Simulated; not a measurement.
# ZrCaGe2O7, a composed functional: a self-consistent calculation at fixed positions

Program: an electronic-structure code (development build), plane waves with its own PAW datasets. The cell is a known structure type with other elements put in, then strained and with its atoms displaced. It was generated, and needn't be a real material.

## Input

Lengths are in Å, energies in eV and positions fractional. Keys for the starting density, mixing and convergence are left out.

```yaml
crystal:
  lattice:
    - [3.546163, 4.571314, 0.105687]
    - [3.467249, -4.508869, -0.03613]
    - [0.925244, -0.066503, -4.548787]
  atoms:
    - { symbol: Zr, position: [0.285252, 0.689109, 0.476045] }
    - { symbol: Ca, position: [0.701234, 0.312134, 0.509475] }
    - { symbol: Ge, position: [0.179754, 0.211232, 0.075968] }
    - { symbol: Ge, position: [0.781729, 0.805907, 0.919457] }
    - { symbol: O, position: [0.942269, 0.083969, 0.979605] }
    - { symbol: O, position: [0.367699, 0.370538, 0.762264] }
    - { symbol: O, position: [0.630825, 0.616752, 0.209505] }
    - { symbol: O, position: [0.337913, 0.023619, 0.269023] }
    - { symbol: O, position: [0.952217, 0.628689, 0.744576] }
    - { symbol: O, position: [0.09018, 0.387595, 0.307209] }
    - { symbol: O, position: [0.590975, 0.883068, 0.680895] }
kpoints:
  mp_grid: { grid: [3, 4, 4], shift: [0.5, 0.5, 0.0] }
magnetization:
  spin_polarized: false
scf:
  occupations: { method: fermi_dirac }
  lower_state_search: "off"
hamiltonian:
  pseudopotentials: { kind: paw }
  xc:
    exchange: { pbe: { weight: 1.0, kappa: 0.727, mu: 0.1465 } }
    correlation: lda
basis:
  ecutwfc: 420
```

## Result

- Free energy: -18579.4076 eV per cell, -1689.0371 eV per atom (its zero depends on the PAW datasets)
- Energy extrapolated to zero smearing: -18579.4076 eV per cell
- Valence electrons: 92
- k-points at the start of the run: 24
- Spin: not polarised

Electrons near each atom are the smooth valence density's integral over a sphere (radii in Å: Zr 1.40, Ca 1.40, Ge 1.40, O 0.95). The spheres may overlap, only waves up to 11 Å⁻¹ are summed, and the values aren't ionic charges.

| Atom | Electrons |
|---|---|
| Zr 1 | 10.17 |
| Ca 2 | 8.59 |
| Ge 3 | 16.18 |
| Ge 4 | 15.63 |
| O 5 | 6.15 |
| O 6 | 5.82 |
| O 7 | 5.90 |
| O 8 | 5.82 |
| O 9 | 5.76 |
| O 10 | 5.88 |
| O 11 | 5.81 |

Long-wave Fourier components of the smooth valence density, as its integral over the cell times exp(-iG·r), in electrons:

| h k l | d, Å | Re | Im |
|---|---|---|---|
| 1 0 0 | 5.548 | 3.00 | -1.51 |
| 0 1 0 | 5.424 | -1.17 | 0.88 |
| 0 0 1 | 4.556 | 6.49 | 0.31 |
| 1 -1 0 | 4.538 | 16.6 | 8.32 |
| 0 1 1 | 3.821 | 1.63 | -3.08 |
| 1 0 1 | 3.777 | -1.11 | 3.07 |
| 1 1 0 | 3.443 | -16.5 | -4.28 |
| 1 0 -1 | 3.311 | 26.1 | 4.33 |
| 1 -1 -1 | 3.268 | 32.9 | 2.78 |
| 0 1 -1 | 3.231 | 22.6 | -2.90 |
| 1 -1 1 | 3.165 | 32.2 | 5.24 |
| 1 1 1 | 3.038 | -36.3 | -3.99 |
| 2 -1 0 | 2.794 | 6.75 | 6.23 |
| 2 0 0 | 2.774 | -15.5 | -2.98 |

This state isn't known to be the ground state.
